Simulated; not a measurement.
# Ir4Ga4, PBE: a self-consistent calculation at fixed positions

Program: an electronic-structure code (development build), plane waves with its own PAW datasets. The cell is strained, with displaced atoms. It was generated, and needn't be a real material.

## Input

Lengths are in Å, energies in eV and positions fractional. Keys for the starting density, mixing and convergence are left out.

```yaml
crystal:
  lattice:
    - [3.006897, 2.992713, -3.046969]
    - [-3.077967, 3.104353, 3.08754]
    - [3.039192, -0.01525, 3.064015]
  atoms:
    - { symbol: Ir, position: [0.251002, 0.251972, 0.496347] }
    - { symbol: Ir, position: [0.751091, 0.73713, 0.498971] }
    - { symbol: Ir, position: [0.504766, 0.995314, 0.989162] }
    - { symbol: Ir, position: [0.991433, 0.502069, 0.998155] }
    - { symbol: Ga, position: [0.001268, 0.994829, 0.002801] }
    - { symbol: Ga, position: [0.513165, 0.503295, 0.998576] }
    - { symbol: Ga, position: [0.746794, 0.249476, 0.500365] }
    - { symbol: Ga, position: [0.251743, 0.756349, 0.505191] }
kpoints:
  mp_grid: { grid: [4, 4, 4], shift: [0.0, 0.5, 0.5] }
magnetization:
  spin_polarized: false
scf:
  occupations: { method: fermi_dirac }
  lower_state_search: "off"
hamiltonian:
  pseudopotentials: { kind: paw }
  xc: pbe
basis:
  ecutwfc: 420
```

## Result

- Free energy: -62876.1764 eV per cell, -7859.5220 eV per atom (its zero depends on the PAW datasets)
- Energy extrapolated to zero smearing: -62876.1334 eV per cell
- Valence electrons: 120
- k-points at the start of the run: 32
- Spin: not polarised

Electrons near each atom are the smooth valence density's integral over a sphere (radii in Å: Ir 1.40, Ga 1.40). The spheres may overlap, only waves up to 11 Å⁻¹ are summed, and the values aren't ionic charges.

| Atom | Electrons |
|---|---|
| Ir 1 | 16.08 |
| Ir 2 | 16.14 |
| Ir 3 | 16.11 |
| Ir 4 | 16.11 |
| Ga 5 | 12.40 |
| Ga 6 | 12.47 |
| Ga 7 | 12.44 |
| Ga 8 | 12.42 |

Long-wave Fourier components of the smooth valence density, as its integral over the cell times exp(-iG·r), in electrons:

| h k l | d, Å | Re | Im |
|---|---|---|---|
| 0 1 0 | 5.042 | -0.83 | 1.13 |
| 1 0 0 | 4.921 | -0.31 | 1.99 |
| 1 -1 0 | 4.319 | -0.02 | -2.75 |
| 0 0 1 | 4.315 | -0.02 | 0.94 |
| 0 1 -1 | 3.280 | 1.06 | 0.63 |
| 0 1 1 | 3.277 | 0.08 | 1.40 |
| 1 0 -1 | 3.262 | 0.26 | 2.49 |
| 1 0 1 | 3.228 | 0.40 | 0.74 |
| 1 -1 -1 | 3.065 | -3.91 | 1.76 |
| 1 1 0 | 3.048 | -3.90 | -1.96 |
| 1 -1 1 | 3.040 | -3.81 | -1.29 |
| 1 -2 0 | 2.630 | -2.10 | 1.32 |
| 2 -1 0 | 2.578 | 1.06 | -1.02 |
| 0 2 0 | 2.521 | 0.10 | -0.07 |

This state isn't known to be the ground state.
